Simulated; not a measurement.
# Lu2I4, PBE: a self-consistent calculation at fixed positions

Program: an electronic-structure code (development build), plane waves with its own PAW datasets. The cell is a known structure type with other elements put in, at an estimated volume. It was generated, and needn't be a real material.

## Input

Lengths are in Å, energies in eV and positions fractional. Keys for the starting density, mixing and convergence are left out.

```yaml
crystal:
  lattice:
    - [0.0, 4.688991, 4.688991]
    - [4.688991, 0.0, 4.688991]
    - [4.688991, 4.688991, 0.0]
  atoms:
    - { symbol: Lu, position: [0.0, 0.0, 0.0] }
    - { symbol: Lu, position: [0.25, 0.25, 0.25] }
    - { symbol: I, position: [0.625, 0.625, 0.625] }
    - { symbol: I, position: [0.125, 0.625, 0.625] }
    - { symbol: I, position: [0.625, 0.625, 0.125] }
    - { symbol: I, position: [0.625, 0.125, 0.625] }
kpoints:
  mp_grid: { grid: [4, 4, 4], shift: [0.0, 0.0, 0.0] }
magnetization:
  spin_polarized: false
scf:
  occupations: { method: fermi_dirac, width: 0.0298 }
  lower_state_search: "off"
hamiltonian:
  pseudopotentials: { kind: paw }
  xc: pbe
basis:
  ecutwfc: 420
```

## Result

- Free energy: -59513.7739 eV per cell, -9918.9623 eV per atom (its zero depends on the PAW datasets)
- Energy extrapolated to zero smearing: -59513.7547 eV per cell
- Valence electrons: 118
- k-points at the start of the run: 8
- Spin: not polarised

Electrons near each atom are the smooth valence density's integral over a sphere (radii in Å: Lu 1.40, I 1.40). The spheres may overlap, only waves up to 11 Å⁻¹ are summed, and the values aren't ionic charges.

| Atom | Electrons |
|---|---|
| Lu 1 | 22.50 |
| Lu 2 | 22.50 |
| I 3 | 15.07 |
| I 4 | 15.07 |
| I 5 | 15.07 |
| I 6 | 15.07 |

Long-wave Fourier components of the smooth valence density, as its integral over the cell times exp(-iG·r), in electrons:

| h k l | d, Å | Re | Im |
|---|---|---|---|
| 0 0 1 | 5.414 | 1.42 | -1.42 |
| 0 1 0 | 5.414 | 1.42 | -1.42 |
| 1 0 0 | 5.414 | 1.42 | -1.42 |
| 1 1 1 | 5.414 | 1.42 | 1.42 |
| 1 1 2 | 3.316 | 35.9 | 0.00 |
| 1 2 1 | 3.316 | 35.9 | 0.00 |
| 1 -1 0 | 3.316 | 35.9 | 0.00 |
| 2 1 1 | 3.316 | 35.9 | 0.00 |
| 0 1 -1 | 3.316 | 35.9 | 0.00 |
| 1 0 -1 | 3.316 | 35.9 | 0.00 |
| 2 2 1 | 2.828 | 30.0 | -30.0 |
| 0 1 2 | 2.828 | 30.0 | 30.0 |
| 0 2 1 | 2.828 | 30.0 | 30.0 |
| 1 0 2 | 2.828 | 30.0 | 30.0 |

This state isn't known to be the ground state.
